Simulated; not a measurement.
# ThB6, r2SCAN: a self-consistent calculation at fixed positions

Program: an electronic-structure code (development build), plane waves with its own PAW datasets. The cell matches entry 1009032 of the Crystallography Open Database, at 1.032 times its volume per atom.

## Input

Lengths are in Å, energies in eV and positions fractional. Keys for the starting density, mixing and convergence are left out.

```yaml
crystal:
  lattice:
    - [4.15593996, 0.0, 0.0]
    - [0.0, 4.15593996, 0.0]
    - [0.0, 0.0, 4.15593996]
  atoms:
    - { symbol: Th, position: [0.5, 0.5, 0.5] }
    - { symbol: B, position: [0.293, 0.0, 0.0] }
    - { symbol: B, position: [0.0, 0.293, 0.0] }
    - { symbol: B, position: [0.707, 0.0, 0.0] }
    - { symbol: B, position: [0.0, 0.707, 0.0] }
    - { symbol: B, position: [0.0, 0.0, 0.293] }
    - { symbol: B, position: [0.0, 0.0, 0.707] }
kpoints:
  mp_grid: { grid: [4, 4, 4], shift: [0.5, 0.5, 0.5] }
magnetization:
  spin_polarized: false
scf:
  occupations: { method: fermi_dirac }
  lower_state_search: "off"
hamiltonian:
  pseudopotentials: { kind: paw }
  xc: r2scan
basis:
  ecutwfc: 500
```

## Result

- Free energy: -14187.1499 eV per cell, -2026.7357 eV per atom (its zero depends on the PAW datasets)
- Energy extrapolated to zero smearing: -14187.0918 eV per cell
- Valence electrons: 30
- k-points at the start of the run: 4
- Spin: not polarised

Electrons near each atom are the smooth valence density's integral over a sphere (radii in Å: Th 1.40, B 1.15). The spheres may overlap, only waves up to 11 Å⁻¹ are summed, and the values aren't ionic charges.

| Atom | Electrons |
|---|---|
| Th 1 | 8.49 |
| B 2 | 3.67 |
| B 3 | 3.67 |
| B 4 | 3.67 |
| B 5 | 3.67 |
| B 6 | 3.67 |
| B 7 | 3.67 |

Long-wave Fourier components of the smooth valence density, as its integral over the cell times exp(-iG·r), in electrons:

| h k l | d, Å | Re | Im |
|---|---|---|---|
| 0 0 1 | 4.156 | 0.75 | 0.00 |
| 0 1 0 | 4.156 | 0.75 | 0.00 |
| 1 0 0 | 4.156 | 0.75 | 0.00 |
| 0 1 1 | 2.939 | 4.89 | 0.00 |
| 0 1 -1 | 2.939 | 4.89 | 0.00 |
| 1 0 1 | 2.939 | 4.89 | 0.00 |
| 1 0 -1 | 2.939 | 4.89 | 0.00 |
| 1 1 0 | 2.939 | 4.89 | 0.00 |
| 1 -1 0 | 2.939 | 4.89 | 0.00 |
| 1 1 1 | 2.399 | -3.73 | 0.00 |
| 1 1 -1 | 2.399 | -3.73 | 0.00 |
| 1 -1 1 | 2.399 | -3.73 | 0.00 |
| 1 -1 -1 | 2.399 | -3.73 | 0.00 |
| 0 0 2 | 2.078 | 2.73 | 0.00 |

This state isn't known to be the ground state.
